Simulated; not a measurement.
# BiF6Cs2, a composed functional: a self-consistent calculation at fixed positions

Program: an electronic-structure code (development build), plane waves with its own PAW datasets. The cell is a crystal's, with a point defect. It was generated, and needn't be a real material.

## Input

Lengths are in Å, energies in eV and positions fractional. Keys for the starting density, mixing and convergence are left out.

```yaml
crystal:
  lattice:
    - [0.018938, 4.804596, 4.764143]
    - [4.867759, -0.076463, 4.859544]
    - [4.829251, 4.861489, -0.037955]
  atoms:
    - { symbol: Bi, position: [0.994847, 0.987645, 0.012923] }
    - { symbol: F, position: [0.781641, 0.226251, 0.220357] }
    - { symbol: F, position: [0.244217, 0.739789, 0.286208] }
    - { symbol: F, position: [0.249132, 0.766429, 0.76984] }
    - { symbol: F, position: [0.760972, 0.222878, 0.784977] }
    - { symbol: F, position: [0.248832, 0.256645, 0.700324] }
    - { symbol: F, position: [0.775343, 0.75948, 0.258384] }
    - { symbol: Cs, position: [0.296456, 0.243099, 0.221499] }
    - { symbol: Cs, position: [0.744311, 0.767114, 0.755484] }
kpoints:
  mp_grid: { grid: [3, 3, 3], shift: [0.0, 0.0, 0.5] }
magnetization:
  spin_polarized: false
scf:
  occupations: { method: fermi_dirac }
  lower_state_search: "off"
hamiltonian:
  pseudopotentials: { kind: paw }
  xc: { exchange: rpw86, correlation: lyp }
total_charge: -1
basis:
  ecutwfc: 420
```

## Result

- Free energy: -28809.3128 eV per cell, -3201.0348 eV per atom (its zero depends on the PAW datasets)
- Energy extrapolated to zero smearing: -28809.3128 eV per cell
- Valence electrons: 76
- k-points at the start of the run: 14
- Spin: not polarised

Electrons near each atom are the smooth valence density's integral over a sphere (radii in Å: Bi 1.40, F 0.96, Cs 1.40). The spheres may overlap, only waves up to 11 Å⁻¹ are summed, and the values aren't ionic charges.

| Atom | Electrons |
|---|---|
| Bi 1 | 12.64 |
| F 2 | 6.68 |
| F 3 | 6.62 |
| F 4 | 6.66 |
| F 5 | 6.66 |
| F 6 | 6.62 |
| F 7 | 6.67 |
| Cs 8 | 6.66 |
| Cs 9 | 6.65 |

Long-wave Fourier components of the smooth valence density, as its integral over the cell times exp(-iG·r), in electrons:

| h k l | d, Å | Re | Im |
|---|---|---|---|
| 0 1 0 | 5.678 | 15.1 | 1.00 |
| 0 0 1 | 5.618 | 12.5 | -1.05 |
| 1 1 1 | 5.560 | 17.4 | 0.14 |
| 1 0 0 | 5.530 | 12.8 | 0.20 |
| 1 0 1 | 4.870 | 12.9 | 3.03 |
| 0 1 1 | 4.839 | 13.4 | -1.51 |
| 1 1 0 | 4.829 | 13.2 | 4.96 |
| 0 1 -1 | 3.477 | 5.65 | -1.35 |
| 1 -1 0 | 3.439 | 4.88 | 1.50 |
| 1 2 1 | 3.438 | 5.53 | 0.71 |
| 1 1 2 | 3.426 | 4.56 | 5.00 |
| 1 0 -1 | 3.398 | 4.50 | 5.81 |
| 2 1 1 | 3.383 | 4.89 | -0.30 |
| 1 -1 1 | 2.961 | 3.87 | -0.91 |

This state isn't known to be the ground state.
